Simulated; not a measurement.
# YOs2Si2, PBEsol: a self-consistent calculation at fixed positions

Program: an electronic-structure code (development build), plane waves with its own PAW datasets. The cell is strained, with displaced atoms. It was generated, and needn't be a real material.

## Input

Lengths are in Å, energies in eV and positions fractional. Keys for the starting density, mixing and convergence are left out.

```yaml
crystal:
  lattice:
    - [-0.017925, 4.162259, 0.011423]
    - [4.218185, -0.017925, -0.026048]
    - [2.13065, 2.058783, -4.836628]
  atoms:
    - { symbol: "Y", position: [0.996501, 0.005784, 0.009034] }
    - { symbol: Os, position: [0.760261, 0.269244, 0.498755] }
    - { symbol: Os, position: [0.223314, 0.754625, 0.496094] }
    - { symbol: Si, position: [0.377261, 0.394006, 0.222073] }
    - { symbol: Si, position: [0.605821, 0.598044, 0.767805] }
kpoints:
  mp_grid: { grid: [5, 5, 4], shift: [0.0, 0.0, 0.5] }
magnetization:
  spin_polarized: false
scf:
  occupations: { method: fermi_dirac, width: 0.1318 }
  lower_state_search: "off"
hamiltonian:
  pseudopotentials: { kind: paw }
  xc: pbesol
basis:
  ecutwfc: 420
```

## Result

- Free energy: -27543.1713 eV per cell, -5508.6343 eV per atom (its zero depends on the PAW datasets)
- Energy extrapolated to zero smearing: -27543.0789 eV per cell
- Valence electrons: 51
- k-points at the start of the run: 50
- Spin: not polarised

Electrons near each atom are the smooth valence density's integral over a sphere (radii in Å: Y 1.40, Os 1.40, Si 1.40). The spheres may overlap, only waves up to 11 Å⁻¹ are summed, and the values aren't ionic charges.

| Atom | Electrons |
|---|---|
| Y 1 | 8.89 |
| Os 2 | 15.00 |
| Os 3 | 14.99 |
| Si 4 | 4.01 |
| Si 5 | 4.06 |

Long-wave Fourier components of the smooth valence density, as its integral over the cell times exp(-iG·r), in electrons:

| h k l | d, Å | Re | Im |
|---|---|---|---|
| 0 0 1 | 4.829 | -16.9 | -0.84 |
| 0 1 1 | 3.883 | 5.32 | -0.86 |
| 0 1 0 | 3.848 | 2.69 | -0.24 |
| 1 0 0 | 3.830 | 6.52 | 0.13 |
| 1 0 1 | 3.815 | 1.10 | -0.67 |
| 1 -1 0 | 2.975 | -10.6 | -1.94 |
| 1 1 1 | 2.950 | -10.4 | 0.01 |
| 0 1 2 | 2.575 | 4.02 | -0.53 |
| 1 0 -1 | 2.553 | 3.24 | 0.29 |
| 1 -1 -1 | 2.547 | 19.1 | 2.13 |
| 0 1 -1 | 2.544 | 5.33 | 0.04 |
| 1 0 2 | 2.540 | 6.77 | -0.14 |
| 1 1 2 | 2.523 | 18.7 | -0.40 |
| 1 -1 1 | 2.519 | 18.9 | 2.13 |

This state isn't known to be the ground state.
